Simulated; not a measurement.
# Sn4Pd8Sc4, PBE: a self-consistent calculation at fixed positions

Program: an electronic-structure code (development build), plane waves with its own PAW datasets. The cell is strained, with displaced atoms. It was generated, and needn't be a real material.

## Input

Lengths are in Å, energies in eV and positions fractional. Keys for the starting density, mixing and convergence are left out.

```yaml
crystal:
  lattice:
    - [-3.168746, 6.259721, 3.232599]
    - [3.077442, -3.301361, 6.716894]
    - [3.22983, 3.219072, -0.117339]
  atoms:
    - { symbol: Sn, position: [0.24704, 0.386413, 0.883802] }
    - { symbol: Sn, position: [0.2505, 0.872125, 0.407655] }
    - { symbol: Sn, position: [0.75324, 0.122926, 0.626033] }
    - { symbol: Sn, position: [0.769047, 0.619906, 0.11464] }
    - { symbol: Pd, position: [0.124094, 0.189939, 0.409017] }
    - { symbol: Pd, position: [0.128015, 0.692126, 0.913028] }
    - { symbol: Pd, position: [0.622554, 0.946661, 0.210932] }
    - { symbol: Pd, position: [0.621802, 0.43037, 0.66625] }
    - { symbol: Pd, position: [0.371669, 0.572416, 0.32075] }
    - { symbol: Pd, position: [0.383835, 0.060576, 0.780867] }
    - { symbol: Pd, position: [0.882819, 0.317234, 0.038532] }
    - { symbol: Pd, position: [0.868491, 0.812127, 0.543203] }
    - { symbol: Sc, position: [0.998036, 0.99186, 0.012783] }
    - { symbol: Sc, position: [0.0059, 0.494148, 0.50951] }
    - { symbol: Sc, position: [0.490266, 0.739662, 0.768175] }
    - { symbol: Sc, position: [0.512606, 0.253096, 0.232967] }
kpoints:
  mp_grid: { grid: [3, 3, 4], shift: [0.5, 0.5, 0.0] }
magnetization:
  spin_polarized: false
scf:
  occupations: { method: fermi_dirac }
  lower_state_search: "off"
hamiltonian:
  pseudopotentials: { kind: paw }
  xc: pbe
basis:
  ecutwfc: 420
```

## Result

- Free energy: -88435.4819 eV per cell, -5527.2176 eV per atom (its zero depends on the PAW datasets)
- Energy extrapolated to zero smearing: -88435.3502 eV per cell
- Valence electrons: 244
- k-points at the start of the run: 19
- Spin: not polarised

Electrons near each atom are the smooth valence density's integral over a sphere (radii in Å: Sn 1.40, Pd 1.40, Sc 1.40). The spheres may overlap, only waves up to 11 Å⁻¹ are summed, and the values aren't ionic charges.

| Atom | Electrons |
|---|---|
| Sn 1 | 12.44 |
| Sn 2 | 12.48 |
| Sn 3 | 12.46 |
| Sn 4 | 12.43 |
| Pd 5 | 17.41 |
| Pd 6 | 17.54 |
| Pd 7 | 17.43 |
| Pd 8 | 17.42 |
| Pd 9 | 17.46 |
| Pd 10 | 17.44 |
| Pd 11 | 17.49 |
| Pd 12 | 17.44 |
| Sc 13 | 9.68 |
| Sc 14 | 9.73 |
| Sc 15 | 9.69 |
| Sc 16 | 9.67 |

Long-wave Fourier components of the smooth valence density, as the integral over the cell of the density times exp(-iG·r), in electrons:

| h k l | d, Å | Re | Im |
|---|---|---|---|
| 0 1 0 | 8.014 | -0.92 | 0.63 |
| 1 0 0 | 7.370 | 1.11 | -0.42 |
| 1 -1 0 | 5.826 | -5.91 | 1.64 |
| 1 1 0 | 5.096 | 1.28 | 2.42 |
| 0 0 1 | 4.391 | -5.61 | 1.34 |
| 1 0 1 | 4.315 | 7.34 | -0.77 |
| 0 2 0 | 4.007 | 0.79 | 0.74 |
| 1 -1 1 | 3.934 | 2.91 | -5.98 |
| 0 1 -1 | 3.855 | -10.5 | 0.24 |
| 0 1 1 | 3.847 | -5.94 | -4.97 |
| 1 -2 0 | 3.736 | -8.82 | -1.28 |
| 2 0 0 | 3.685 | -6.77 | 1.55 |
| 1 1 1 | 3.678 | -8.20 | 2.40 |
| 2 -1 0 | 3.532 | 6.81 | 2.75 |

This state isn't known to be the ground state.
